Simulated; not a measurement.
# Cl6Ti2, LDA with spin-orbit coupling: a self-consistent calculation at fixed positions

Program: an electronic-structure code (development build), plane waves with its own PAW datasets. The cell is a known structure type with other elements put in, at an estimated volume. It was generated, and needn't be a real material.

## Input

Lengths are in Å, energies in eV and positions fractional. Keys for the starting density, mixing and convergence are left out.

```yaml
crystal:
  lattice:
    - [0.0, 6.812797, 0.0]
    - [5.937221, -3.406398, 0.0]
    - [-1.849572, -3.406398, -5.690658]
  atoms:
    - { symbol: Cl, position: [0.7369, 0.0, 0.0] }
    - { symbol: Cl, position: [0.2631, 0.0, 0.0] }
    - { symbol: Cl, position: [0.86675, 0.1744, 0.5591] }
    - { symbol: Cl, position: [0.13325, 0.8256, 0.4409] }
    - { symbol: Cl, position: [0.37403, 0.55276, 0.1953] }
    - { symbol: Cl, position: [0.62597, 0.44724, 0.8047] }
    - { symbol: Ti, position: [0.57133, 0.91264, 0.23002], spin: 1, spin_axis: [-0.26862, -0.49473, -0.82649] }
    - { symbol: Ti, position: [0.42867, 0.08736, 0.76998], spin: 1, spin_axis: [-0.26862, -0.49473, -0.82649] }
kpoints:
  mp_grid: { grid: [4, 3, 3], shift: [0.0, 0.0, 0.5] }
magnetization:
  noncollinear: true
  spin_orbit: true
scf:
  occupations: { method: cold, width: 0.1442 }
hamiltonian:
  pseudopotentials: { kind: paw_fr }
  xc: lda
basis:
  ecutwfc: 420
```

## Result

- Free energy: -11175.8334 eV per cell, -1396.9792 eV per atom (its zero depends on the PAW datasets)
- Energy extrapolated to zero smearing: -11175.8334 eV per cell
- Valence electrons: 66
- k-points at the start of the run: 19
- Spin: spinor wavefunctions, with every site's spin moment under 0.01 μB

Electrons near each atom are the smooth valence density's integral over a sphere (radii in Å: Cl 1.28, Ti 1.40). The spheres may overlap, only waves up to 11 Å⁻¹ are summed, and the values aren't ionic charges.

| Atom | Electrons |
|---|---|
| Cl 1 | 6.29 |
| Cl 2 | 6.29 |
| Cl 3 | 6.25 |
| Cl 4 | 6.25 |
| Cl 5 | 6.26 |
| Cl 6 | 6.26 |
| Ti 7 | 11.60 |
| Ti 8 | 11.60 |

Long-wave Fourier components of the smooth valence density, as its integral over the cell times exp(-iG·r), in electrons:

| h k l | d, Å | Re | Im |
|---|---|---|---|
| 0 0 1 | 5.691 | 7.16 | 0.00 |
| 0 1 0 | 5.646 | 23.0 | 0.00 |
| 1 0 -1 | 5.564 | -10.9 | 0.00 |
| 1 -1 0 | 5.564 | -10.9 | 0.00 |
| 1 0 0 | 4.884 | -18.5 | 0.00 |
| 1 -1 -1 | 4.884 | -18.5 | 0.00 |
| 0 1 -1 | 4.822 | -11.8 | 0.00 |
| 0 1 1 | 3.503 | 17.5 | 0.00 |
| 1 -1 1 | 3.441 | 19.7 | 0.00 |
| 1 0 -2 | 3.441 | 19.7 | 0.00 |
| 1 1 -1 | 3.422 | -10.1 | 0.00 |
| 1 -2 0 | 3.422 | -10.1 | 0.00 |
| 2 -1 -1 | 3.406 | 24.1 | 0.00 |
| 1 0 1 | 2.971 | -8.38 | 0.00 |

This state isn't known to be the ground state.
